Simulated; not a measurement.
# Tb3Ge4Cu4, PBEsol: a self-consistent calculation at fixed positions

Program: an electronic-structure code (development build), plane waves with its own PAW datasets. The cell is strained, with displaced atoms. It was generated, and needn't be a real material.

## Input

Lengths are in Å, energies in eV and positions fractional. Keys for the starting density, mixing and convergence are left out.

```yaml
crystal:
  lattice:
    - [0.011411, -0.099069, 4.226551]
    - [0.146043, -6.765753, 0.156595]
    - [7.275388, 3.279078, -2.172635]
  atoms:
    - { symbol: Tb, position: [0.111574, 0.132338, 0.264577] }
    - { symbol: Tb, position: [0.827631, 0.851433, 0.70708] }
    - { symbol: Tb, position: [0.960366, 0.505902, 0.005669] }
    - { symbol: Ge, position: [0.2182, 0.676418, 0.422401] }
    - { symbol: Ge, position: [0.800392, 0.282956, 0.544438] }
    - { symbol: Cu, position: [0.307773, 0.150127, 0.682401] }
    - { symbol: Cu, position: [0.677215, 0.844831, 0.362923] }
    - { symbol: Cu, position: [0.339641, 0.483559, 0.65139] }
    - { symbol: Cu, position: [0.656022, 0.475131, 0.301534] }
    - { symbol: Ge, position: [0.478794, 0.80607, 0.008603] }
    - { symbol: Ge, position: [0.504466, 0.193588, 0.010913] }
kpoints:
  mp_grid: { grid: [5, 3, 3], shift: [0.5, 0.5, 0.0] }
magnetization:
  spin_polarized: false
scf:
  occupations: { method: cold, width: 0.1563 }
  lower_state_search: "off"
hamiltonian:
  pseudopotentials: { kind: paw }
  xc: pbesol
basis:
  ecutwfc: 420
```

## Result

- Free energy: -72869.3253 eV per cell, -6624.4841 eV per atom (its zero depends on the PAW datasets)
- Energy extrapolated to zero smearing: -72869.1287 eV per cell
- Valence electrons: 189
- k-points at the start of the run: 23
- Spin: not polarised

Electrons near each atom are the smooth valence density's integral over a sphere (radii in Å: Tb 1.40, Ge 1.40, Cu 1.40). The spheres may overlap, only waves up to 11 Å⁻¹ are summed, and the values aren't ionic charges.

| Atom | Electrons |
|---|---|
| Tb 1 | 16.92 |
| Tb 2 | 16.87 |
| Tb 3 | 16.84 |
| Ge 4 | 13.15 |
| Ge 5 | 13.05 |
| Cu 6 | 18.54 |
| Cu 7 | 18.62 |
| Cu 8 | 18.60 |
| Cu 9 | 18.77 |
| Ge 10 | 12.95 |
| Ge 11 | 13.08 |

Long-wave Fourier components of the smooth valence density, as its integral over the cell times exp(-iG·r), in electrons:

| h k l | d, Å | Re | Im |
|---|---|---|---|
| 0 0 1 | 7.349 | -22.5 | -4.94 |
| 0 1 0 | 6.239 | -9.80 | -3.64 |
| 0 1 -1 | 6.042 | -5.54 | -6.11 |
| 1 0 0 | 4.063 | -16.3 | 4.48 |
| 1 0 -1 | 4.055 | -21.6 | 1.64 |
| 0 1 1 | 4.048 | 9.31 | 2.79 |
| 0 1 -2 | 3.889 | 12.8 | 4.58 |
| 0 0 2 | 3.675 | -5.21 | -6.50 |
| 1 1 -1 | 3.658 | 12.5 | 3.08 |
| 1 -1 0 | 3.509 | 16.1 | 2.05 |
| 0 2 -1 | 3.378 | 8.33 | -3.13 |
| 1 1 0 | 3.310 | -18.3 | -2.39 |
| 1 1 -2 | 3.241 | -14.4 | 3.24 |
| 1 0 1 | 3.205 | 18.3 | -1.76 |

This state isn't known to be the ground state.
